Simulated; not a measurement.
# Te2AgSb, PBE: a self-consistent calculation at fixed positions

Program: an electronic-structure code (development build), plane waves with its own PAW datasets. The cell matches entry 4111784 of the Crystallography Open Database, at 1.048 times its volume per atom.

## Input

Lengths are in Å, energies in eV and positions fractional. Keys for the starting density, mixing and convergence are left out.

```yaml
crystal:
  lattice:
    - [4.356648, 0.0, 0.0]
    - [-2.178324, 3.772972, 0.0]
    - [-2.178324, 1.257657, 7.114495]
  atoms:
    - { symbol: Te, position: [0.24998, 0.75002, 0.74994] }
    - { symbol: Te, position: [0.75002, 0.24998, 0.25006] }
    - { symbol: Ag, position: [0.5, 0.5, 0.5] }
    - { symbol: Sb, position: [0.0, 0.0, 0.0] }
kpoints:
  mp_grid: { grid: [5, 5, 3], shift: [0.0, 0.0, 0.0] }
magnetization:
  spin_polarized: false
scf:
  occupations: { method: cold, width: 0.055 }
  lower_state_search: "off"
hamiltonian:
  pseudopotentials: { kind: paw }
  xc: pbe
basis:
  ecutwfc: 420
```

## Result

- Free energy: -28035.1777 eV per cell, -7008.7944 eV per atom (its zero depends on the PAW datasets)
- Energy extrapolated to zero smearing: -28035.1774 eV per cell
- Valence electrons: 66
- k-points at the start of the run: 24
- Spin: not polarised

Electrons near each atom are the smooth valence density's integral over a sphere (radii in Å: Te 1.40, Ag 1.40, Sb 1.40). The spheres may overlap, only waves up to 11 Å⁻¹ are summed, and the values aren't ionic charges.

| Atom | Electrons |
|---|---|
| Te 1 | 14.05 |
| Te 2 | 14.05 |
| Ag 3 | 17.89 |
| Sb 4 | 12.90 |

Long-wave Fourier components of the smooth valence density, as its integral over the cell times exp(-iG·r), in electrons:

| h k l | d, Å | Re | Im |
|---|---|---|---|
| 0 0 1 | 7.114 | -4.22 | 0.00 |
| 0 1 0 | 3.715 | -4.13 | 0.00 |
| 1 0 0 | 3.715 | -4.13 | 0.00 |
| 1 -1 -1 | 3.715 | -4.12 | 0.00 |
| 0 0 2 | 3.557 | 2.61 | 0.00 |
| 0 1 1 | 3.557 | 2.60 | 0.00 |
| 1 0 -1 | 3.557 | 2.60 | 0.00 |
| 1 -1 0 | 3.557 | 2.61 | 0.00 |
| 0 1 -1 | 3.081 | 41.0 | 0.00 |
| 1 0 1 | 3.081 | 41.0 | 0.00 |
| 1 -1 -2 | 3.081 | 41.0 | 0.00 |
| 0 1 2 | 2.827 | -3.70 | 0.00 |
| 1 0 -2 | 2.827 | -3.70 | 0.00 |
| 1 -1 1 | 2.827 | -3.70 | 0.00 |

This state isn't known to be the ground state.
